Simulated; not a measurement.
# Sb2, PBE: a self-consistent calculation at fixed positions

Program: an electronic-structure code (development build), plane waves with its own PAW datasets. The cell is strained, with displaced atoms. It was generated, and needn't be a real material.

## Input

Lengths are in Å, energies in eV and positions fractional. Keys for the starting density, mixing and convergence are left out.

```yaml
crystal:
  lattice:
    - [4.172741, 0.070236, 0.057657]
    - [-2.025544, 3.767921, -0.037397]
    - [-2.015804, 1.223931, 3.535601]
  atoms:
    - { symbol: Sb, position: [0.236055, 0.764033, 0.698149] }
    - { symbol: Sb, position: [0.792274, 0.255618, 0.272314] }
kpoints:
  mp_grid: { grid: [5, 5, 5], shift: [0.5, 0.5, 0.0] }
magnetization:
  spin_polarized: false
scf:
  occupations: { method: fermi_dirac }
  lower_state_search: "off"
hamiltonian:
  pseudopotentials: { kind: paw }
  xc: pbe
basis:
  ecutwfc: 420
```

## Result

- Free energy: -12968.8503 eV per cell, -6484.4252 eV per atom (its zero depends on the PAW datasets)
- Energy extrapolated to zero smearing: -12968.8434 eV per cell
- Valence electrons: 30
- k-points at the start of the run: 63
- Spin: not polarised

Electrons near each atom are the smooth valence density's integral over a sphere (radii in Å: Sb 1.40). The spheres may overlap, only waves up to 11 Å⁻¹ are summed, and the values aren't ionic charges.

| Atom | Electrons |
|---|---|
| Sb 1 | 13.10 |
| Sb 2 | 13.10 |

Long-wave Fourier components of the smooth valence density, as its integral over the cell times exp(-iG·r), in electrons:

| h k l | d, Å | Re | Im |
|---|---|---|---|
| 0 1 0 | 3.588 | 0.53 | -0.03 |
| 0 0 1 | 3.566 | -4.61 | -0.43 |
| 1 0 0 | 3.528 | 3.49 | -0.31 |
| 1 -1 -1 | 3.390 | 0.59 | -0.07 |
| 0 1 1 | 3.091 | -17.8 | -0.55 |
| 1 -1 0 | 3.028 | -17.5 | 0.48 |
| 1 0 -1 | 3.016 | -17.5 | 3.21 |
| 1 1 0 | 2.198 | 12.8 | -1.94 |
| 0 1 -1 | 2.193 | 12.4 | -1.93 |
| 1 0 1 | 2.192 | 11.9 | 0.05 |
| 1 -2 -1 | 2.135 | 12.6 | -0.73 |
| 1 -1 -2 | 2.121 | 11.8 | -2.55 |
| 2 -1 -1 | 2.085 | 11.9 | -2.52 |
| 1 1 1 | 1.880 | -4.01 | 0.23 |

This state isn't known to be the ground state.
